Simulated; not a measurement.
# H7F14Na7, r2SCAN: a self-consistent calculation at fixed positions

Program: an electronic-structure code (development build), plane waves with its own PAW datasets. The cell is a slab in vacuum. It was generated, and needn't be a real material.

## Input

Lengths are in Å, energies in eV and positions fractional. Keys for the starting density, mixing and convergence are left out.

```yaml
crystal:
  lattice:
    - [3.451954, 0.0, 0.0]
    - [1.733725, 3.00671, 0.0]
    - [0.0, 0.0, 39.294672]
  atoms:
    - { symbol: H, position: [0.292772, 0.260066, 0.072393] }
    - { symbol: H, position: [0.96259, 0.895009, 0.188839] }
    - { symbol: H, position: [0.640343, 0.538804, 0.304203] }
    - { symbol: H, position: [0.311568, 0.166238, 0.421285] }
    - { symbol: H, position: [0.969168, 0.800114, 0.537624] }
    - { symbol: H, position: [0.653536, 0.441886, 0.653597] }
    - { symbol: H, position: [0.329511, 0.058803, 0.769528] }
    - { symbol: F, position: [0.294242, 0.284783, 0.044958] }
    - { symbol: F, position: [0.968989, 0.90647, 0.160222] }
    - { symbol: F, position: [0.659508, 0.535874, 0.276006] }
    - { symbol: F, position: [0.31291, 0.170783, 0.39192] }
    - { symbol: F, position: [0.985723, 0.815778, 0.507978] }
    - { symbol: F, position: [0.650124, 0.445593, 0.624981] }
    - { symbol: F, position: [0.325022, 0.082627, 0.740952] }
    - { symbol: F, position: [0.293289, 0.261495, 0.100788] }
    - { symbol: F, position: [0.966029, 0.891362, 0.217935] }
    - { symbol: F, position: [0.657616, 0.50682, 0.334182] }
    - { symbol: F, position: [0.321335, 0.154212, 0.44982] }
    - { symbol: F, position: [0.996684, 0.782044, 0.566717] }
    - { symbol: F, position: [0.655045, 0.421667, 0.681867] }
    - { symbol: F, position: [0.338542, 0.061406, 0.799387] }
    - { symbol: Na, position: [0.947868, 0.963508, 0.01405] }
    - { symbol: Na, position: [0.626992, 0.58284, 0.130269] }
    - { symbol: Na, position: [0.31047, 0.217461, 0.245705] }
    - { symbol: Na, position: [0.990391, 0.832512, 0.363045] }
    - { symbol: Na, position: [0.649927, 0.475697, 0.478401] }
    - { symbol: Na, position: [0.33685, 0.107105, 0.595425] }
    - { symbol: Na, position: [0.992884, 0.737683, 0.711585] }
kpoints:
  mp_grid: { grid: [6, 6, 1], shift: [0.0, 0.5, 0.0] }
magnetization:
  spin_polarized: false
scf:
  occupations: { method: fermi_dirac, width: 0.0838 }
  lower_state_search: "off"
hamiltonian:
  pseudopotentials: { kind: paw }
  xc: r2scan
basis:
  ecutwfc: 500
```

## Result

- Free energy: -21890.3687 eV per cell, -781.7989 eV per atom (its zero depends on the PAW datasets)
- Energy extrapolated to zero smearing: -21890.3169 eV per cell
- Valence electrons: 168
- k-points at the start of the run: 18
- Spin: not polarised

Electrons near each atom are the smooth valence density's integral over a sphere (radii in Å: H 0.66, F 0.96, Na 1.40). The spheres may overlap, only waves up to 11 Å⁻¹ are summed, and the values aren't ionic charges.

| Atom | Electrons |
|---|---|
| H 1 | 1.04 |
| H 2 | 0.92 |
| H 3 | 0.90 |
| H 4 | 0.91 |
| H 5 | 0.86 |
| H 6 | 0.97 |
| H 7 | 0.88 |
| F 8 | 6.83 |
| F 9 | 6.81 |
| F 10 | 6.82 |
| F 11 | 6.81 |
| F 12 | 6.79 |
| F 13 | 6.82 |
| F 14 | 6.80 |
| F 15 | 6.82 |
| F 16 | 6.81 |
| F 17 | 6.79 |
| F 18 | 6.82 |
| F 19 | 6.80 |
| F 20 | 6.82 |
| F 21 | 6.59 |
| Na 22 | 8.26 |
| Na 23 | 8.38 |
| Na 24 | 8.41 |
| Na 25 | 8.41 |
| Na 26 | 8.40 |
| Na 27 | 8.40 |
| Na 28 | 8.38 |

Long-wave Fourier components of the smooth valence density, as its integral over the cell times exp(-iG·r), in electrons:

| h k l | d, Å | Re | Im |
|---|---|---|---|
| 0 0 1 | 39.295 | -29.1 | -21.4 |
| 0 0 2 | 19.647 | -8.91 | -28.2 |
| 0 0 3 | 13.098 | 6.85 | -19.4 |
| 0 0 4 | 9.824 | 8.44 | -5.37 |
| 0 0 5 | 7.859 | 2.60 | -0.40 |
| 0 0 6 | 6.549 | -1.85 | -2.88 |
| 0 0 7 | 5.614 | 3.86 | -4.99 |
| 0 0 8 | 4.912 | 21.6 | 14.1 |
| 0 0 9 | 4.366 | -4.75 | -44.8 |
| 0 0 10 | 3.929 | 4.17 | -5.84 |
| 0 0 11 | 3.572 | -1.62 | 0.60 |
| 0 0 12 | 3.275 | -6.49 | -1.16 |
| 0 0 13 | 3.023 | -5.14 | -6.40 |
| 0 1 0 | 3.007 | 8.92 | -5.89 |

This state isn't known to be the ground state.
